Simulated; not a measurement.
# Sn4Pd4Sm4, PBE: a self-consistent calculation at fixed positions

Program: an electronic-structure code (development build), plane waves with its own PAW datasets. The cell is strained, with displaced atoms. It was generated, and needn't be a real material.

## Input

Lengths are in Å, energies in eV and positions fractional. Keys for the starting density, mixing and convergence are left out.

```yaml
crystal:
  lattice:
    - [7.275045, 0.133018, -0.071318]
    - [0.084187, 4.677181, -0.012593]
    - [-0.077355, -0.021581, 7.830614]
  atoms:
    - { symbol: Sn, position: [0.301871, 0.241877, 0.45237] }
    - { symbol: Sn, position: [0.20258, 0.76532, 0.927549] }
    - { symbol: Sn, position: [0.81068, 0.201453, 0.079338] }
    - { symbol: Sn, position: [0.66522, 0.734454, 0.649354] }
    - { symbol: Pd, position: [0.185258, 0.235949, 0.072] }
    - { symbol: Pd, position: [0.30953, 0.686229, 0.609875] }
    - { symbol: Pd, position: [0.749031, 0.271099, 0.391344] }
    - { symbol: Pd, position: [0.799611, 0.761803, 0.917199] }
    - { symbol: Sm, position: [0.968507, 0.256998, 0.667383] }
    - { symbol: Sm, position: [0.467727, 0.786406, 0.215023] }
    - { symbol: Sm, position: [0.459736, 0.227686, 0.791839] }
    - { symbol: Sm, position: [0.99474, 0.807633, 0.255422] }
kpoints:
  mp_grid: { grid: [3, 4, 3], shift: [0.0, 0.0, 0.5] }
magnetization:
  spin_polarized: false
scf:
  occupations: { method: fermi_dirac }
  lower_state_search: "off"
hamiltonian:
  pseudopotentials: { kind: paw }
  xc: pbe
basis:
  ecutwfc: 420
```

## Result

- Free energy: -84953.8455 eV per cell, -7079.4871 eV per atom (its zero depends on the PAW datasets)
- Energy extrapolated to zero smearing: -84952.3261 eV per cell
- Valence electrons: 192
- k-points at the start of the run: 19
- Spin: not polarised

Electrons near each atom are the smooth valence density's integral over a sphere (radii in Å: Sn 1.40, Pd 1.40, Sm 1.40). The spheres may overlap, only waves up to 11 Å⁻¹ are summed, and the values aren't ionic charges.

| Atom | Electrons |
|---|---|
| Sn 1 | 12.53 |
| Sn 2 | 12.59 |
| Sn 3 | 12.67 |
| Sn 4 | 12.62 |
| Pd 5 | 17.47 |
| Pd 6 | 17.59 |
| Pd 7 | 17.36 |
| Pd 8 | 17.64 |
| Sm 9 | 13.78 |
| Sm 10 | 13.71 |
| Sm 11 | 13.88 |
| Sm 12 | 13.88 |

Long-wave Fourier components of the smooth valence density, as the integral over the cell of the density times exp(-iG·r), in electrons:

| h k l | d, Å | Re | Im |
|---|---|---|---|
| 0 0 1 | 7.829 | 5.88 | 5.14 |
| 1 0 0 | 7.270 | 3.91 | -2.86 |
| 1 0 -1 | 5.380 | 12.4 | 10.3 |
| 1 0 1 | 5.277 | 18.4 | -9.24 |
| 0 1 0 | 4.675 | 6.62 | -1.63 |
| 0 1 -1 | 4.022 | 21.9 | 19.0 |
| 0 1 1 | 4.005 | 2.84 | -0.29 |
| 1 1 0 | 3.998 | 5.36 | -5.98 |
| 0 0 2 | 3.915 | 2.35 | -11.2 |
| 1 -1 0 | 3.869 | 2.66 | 11.4 |
| 2 0 0 | 3.635 | -31.9 | 19.4 |
| 1 1 -1 | 3.583 | -10.5 | 16.7 |
| 1 1 1 | 3.540 | -16.7 | -3.71 |
| 1 -1 -1 | 3.477 | 15.2 | -13.0 |

This state isn't known to be the ground state. Spin polarisation was switched off, and a magnetic state may lie much lower.
